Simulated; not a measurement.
# Cr5Ce, HSE06: a self-consistent calculation at fixed positions

Program: an electronic-structure code (development build), plane waves with its own PAW datasets. The cell is a known structure type with other elements put in, at an estimated volume. It was generated, and needn't be a real material.

## Input

Lengths are in Å, energies in eV and positions fractional. Keys for the starting density, mixing and convergence are left out.

```yaml
crystal:
  lattice:
    - [0.0, 3.52171387, 3.52171387]
    - [3.52171387, 0.0, 3.52171387]
    - [3.52171387, 3.52171387, 0.0]
  atoms:
    - { symbol: Cr, position: [0.25, 0.25, 0.25], spin: 3.0 }
    - { symbol: Ce, position: [0.0, 0.0, 0.0], spin: 1.0 }
    - { symbol: Cr, position: [0.625, 0.625, 0.625], spin: 3.0 }
    - { symbol: Cr, position: [0.125, 0.625, 0.625], spin: 3.0 }
    - { symbol: Cr, position: [0.625, 0.625, 0.125], spin: 3.0 }
    - { symbol: Cr, position: [0.625, 0.125, 0.625], spin: 3.0 }
kpoints:
  mp_grid: { grid: [5, 5, 5], shift: [0, 0, 0] }
magnetization:
  spin_polarized: true
scf:
  occupations: { method: fermi_dirac, width: 0.0246 }
hamiltonian:
  pseudopotentials: { kind: paw }
  xc: hse06
basis:
  ecutwfc: 420
```

## Result

- Free energy: -23457.9737 eV per cell, -3909.6623 eV per atom (its zero depends on the PAW datasets)
- Energy extrapolated to zero smearing: -23457.9727 eV per cell
- Valence electrons: 82
- k-points at the start of the run: 10
- Spin: collinear
- Total spin moment of the cell: about 3.8 μB

Electrons near each atom are the smooth valence density's integral over a sphere (radii in Å: Cr 1.40, Ce 1.40). The spheres may overlap, only waves up to 11 Å⁻¹ are summed, and the values aren't ionic charges. The spin moments are the program's own, from other spheres that don't overlap.

| Atom | Electrons | Spin moment, μB |
|---|---|---|
| Cr 1 | 13.27 | 3.81 |
| Ce 2 | 9.72 | -0.70 |
| Cr 3 | 13.80 | -3.21 |
| Cr 4 | 13.80 | 3.30 |
| Cr 5 | 13.80 | -3.21 |
| Cr 6 | 13.80 | 3.30 |

Long-wave Fourier components of the smooth valence density, as its integral over the cell times exp(-iG·r), in electrons:

| h k l | d, Å | Re | Im |
|---|---|---|---|
| 0 0 1 | 4.066 | -8.77 | 4.64 |
| 0 1 0 | 4.066 | -8.76 | 4.62 |
| 1 0 0 | 4.066 | -8.76 | 4.62 |
| 1 1 1 | 4.066 | -8.77 | -4.61 |
| 0 1 1 | 3.522 | -4.55 | 0.00 |
| 1 0 1 | 3.522 | -4.55 | 0.00 |
| 1 1 0 | 3.522 | -4.49 | 0.01 |
| 0 1 -1 | 2.490 | 11.3 | -0.03 |
| 1 0 -1 | 2.490 | 11.3 | -0.03 |
| 1 1 2 | 2.490 | 11.2 | 0.02 |
| 1 -1 0 | 2.490 | 11.2 | 0.00 |
| 1 2 1 | 2.490 | 11.3 | -0.01 |
| 2 1 1 | 2.490 | 11.3 | -0.01 |
| 0 1 2 | 2.124 | 11.8 | 17.1 |

This state isn't known to be the ground state. A hybrid can settle in a wrong state on a partly filled d or f shell, so these values are doubtful.
